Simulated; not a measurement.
# ZrTl3, r2SCAN: a self-consistent calculation at fixed positions

Program: an electronic-structure code (development build), plane waves with its own PAW datasets. The cell is a known structure type with other elements put in, at an estimated volume, with no exact symmetry. It was generated, and needn't be a real material.

## Input

Lengths are in Å, energies in eV and positions fractional. Keys for the starting density, mixing and convergence are left out.

```yaml
crystal:
  lattice:
    - [4.5506839, 0.07296831, 0.06099726]
    - [0.07296831, 4.50905371, -0.06090251]
    - [0.06099726, -0.06090251, 4.31723663]
  atoms:
    - { symbol: Zr, position: [0.99776, 0.970897, 0.999598] }
    - { symbol: Tl, position: [0.006623, 0.505956, 0.492048] }
    - { symbol: Tl, position: [0.495082, 0.013509, 0.50685] }
    - { symbol: Tl, position: [0.511701, 0.527907, 0.964092] }
kpoints:
  mp_grid: { grid: [4, 4, 4], shift: [0.0, 0.0, 0.5] }
magnetization:
  spin_polarized: false
scf:
  occupations: { method: fermi_dirac }
  lower_state_search: "off"
hamiltonian:
  pseudopotentials: { kind: paw }
  xc: r2scan
basis:
  ecutwfc: 500
```

## Result

- Free energy: -38570.1962 eV per cell, -9642.5491 eV per atom (its zero depends on the PAW datasets)
- Energy extrapolated to zero smearing: -38570.1677 eV per cell
- Valence electrons: 51
- k-points at the start of the run: 32
- Spin: not polarised

Electrons near each atom are the smooth valence density's integral over a sphere (radii in Å: Zr 1.40, Tl 1.40). The spheres may overlap, only waves up to 11 Å⁻¹ are summed, and the values aren't ionic charges.

| Atom | Electrons |
|---|---|
| Zr 1 | 9.96 |
| Tl 2 | 11.50 |
| Tl 3 | 11.49 |
| Tl 4 | 11.49 |

Long-wave Fourier components of the smooth valence density, as its integral over the cell times exp(-iG·r), in electrons:

| h k l | d, Å | Re | Im |
|---|---|---|---|
| 1 0 0 | 4.548 | -1.11 | 0.13 |
| 0 1 0 | 4.506 | -1.16 | 2.77 |
| 0 0 1 | 4.315 | -1.36 | 2.03 |
| 1 1 0 | 3.255 | -1.48 | 0.44 |
| 1 0 1 | 3.175 | -1.06 | -1.16 |
| 0 1 -1 | 3.161 | -0.69 | 3.66 |
| 1 -1 0 | 3.150 | -1.26 | -1.14 |
| 1 0 -1 | 3.087 | -0.84 | 3.35 |
| 0 1 1 | 3.073 | -1.21 | 1.77 |
| 1 1 -1 | 2.599 | 21.5 | -2.52 |
| 1 1 1 | 2.598 | 22.2 | 0.12 |
| 1 -1 1 | 2.593 | 21.8 | 1.74 |
| 1 -1 -1 | 2.498 | 20.8 | -0.90 |
| 2 0 0 | 2.274 | 18.1 | -0.69 |

This state isn't known to be the ground state.
